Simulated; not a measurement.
# Nb2Rh4S8Na2, r2SCAN: a self-consistent calculation at fixed positions

Program: an electronic-structure code (development build), plane waves with its own PAW datasets. The cell is a known structure type with other elements put in, at an estimated volume. It was generated, and needn't be a real material.

## Input

Lengths are in Å, energies in eV and positions fractional. Keys for the starting density, mixing and convergence are left out.

```yaml
crystal:
  lattice:
    - [-7.55102721, 0.0, 0.0]
    - [0.0, 0.0, 5.61639893]
    - [0.0, 9.33161386, 2.80819997]
  atoms:
    - { symbol: Nb, position: [0.75, 0.8633, 0.7764] }
    - { symbol: Nb, position: [0.25, 0.6397, 0.2236] }
    - { symbol: Rh, position: [0.75, 0.3573, 0.7892] }
    - { symbol: Rh, position: [0.25, 0.1465, 0.2108] }
    - { symbol: Rh, position: [0.5, 0.7279, 0.0] }
    - { symbol: Rh, position: [0.0, 0.7279, 0.0] }
    - { symbol: S, position: [0.75, 0.9932, 0.9862] }
    - { symbol: S, position: [0.25, 0.9794, 0.0138] }
    - { symbol: S, position: [0.5004, 0.6166, 0.7844] }
    - { symbol: S, position: [0.4996, 0.401, 0.2156] }
    - { symbol: S, position: [0.9996, 0.6166, 0.7844] }
    - { symbol: S, position: [0.0004, 0.401, 0.2156] }
    - { symbol: S, position: [0.75, 0.2141, 0.5818] }
    - { symbol: S, position: [0.25, 0.7959, 0.4182] }
    - { symbol: Na, position: [0.75, 0.8268, 0.3622] }
    - { symbol: Na, position: [0.25, 0.189, 0.6378] }
kpoints:
  mp_grid: { grid: [3, 4, 2], shift: [0.5, 0.0, 0.5] }
magnetization:
  spin_polarized: false
scf:
  occupations: { method: gaussian, width: 0.2203 }
  lower_state_search: "off"
hamiltonian:
  pseudopotentials: { kind: paw }
  xc: r2scan
basis:
  ecutwfc: 500
```

## Result

- Free energy: -45023.8457 eV per cell, -2813.9904 eV per atom (its zero depends on the PAW datasets)
- Energy extrapolated to zero smearing: -45023.7056 eV per cell
- Valence electrons: 160
- k-points at the start of the run: 8
- Spin: not polarised

Electrons near each atom are the smooth valence density's integral over a sphere (radii in Å: Nb 1.40, Rh 1.40, S 1.32, Na 1.40). The spheres may overlap, only waves up to 11 Å⁻¹ are summed, and the values aren't ionic charges.

| Atom | Electrons |
|---|---|
| Nb 1 | 11.73 |
| Nb 2 | 11.73 |
| Rh 3 | 16.40 |
| Rh 4 | 16.40 |
| Rh 5 | 16.40 |
| Rh 6 | 16.40 |
| S 7 | 5.55 |
| S 8 | 5.55 |
| S 9 | 5.49 |
| S 10 | 5.49 |
| S 11 | 5.49 |
| S 12 | 5.49 |
| S 13 | 5.41 |
| S 14 | 5.41 |
| Na 15 | 8.04 |
| Na 16 | 8.04 |

Long-wave Fourier components of the smooth valence density, as its integral over the cell times exp(-iG·r), in electrons:

| h k l | d, Å | Re | Im |
|---|---|---|---|
| 0 0 1 | 9.332 | 39.1 | 0.00 |
| 1 0 1 | 5.870 | -43.6 | 0.00 |
| 1 0 -1 | 5.870 | 43.6 | 0.00 |
| 0 1 1 | 5.378 | -0.59 | 22.7 |
| 0 1 0 | 5.378 | -0.59 | 22.7 |
| 0 0 2 | 4.666 | -19.9 | 0.00 |
| 1 1 1 | 4.381 | 5.10 | 4.18 |
| 1 -1 -1 | 4.381 | -5.10 | 4.18 |
| 1 1 0 | 4.381 | -5.10 | -4.18 |
| 1 -1 0 | 4.381 | 5.10 | -4.18 |
| 0 1 2 | 4.169 | -8.49 | 28.7 |
| 0 1 -1 | 4.169 | -8.49 | 28.7 |
| 1 0 2 | 3.969 | -26.9 | 0.00 |
| 1 0 -2 | 3.969 | 26.9 | 0.00 |

This state isn't known to be the ground state.
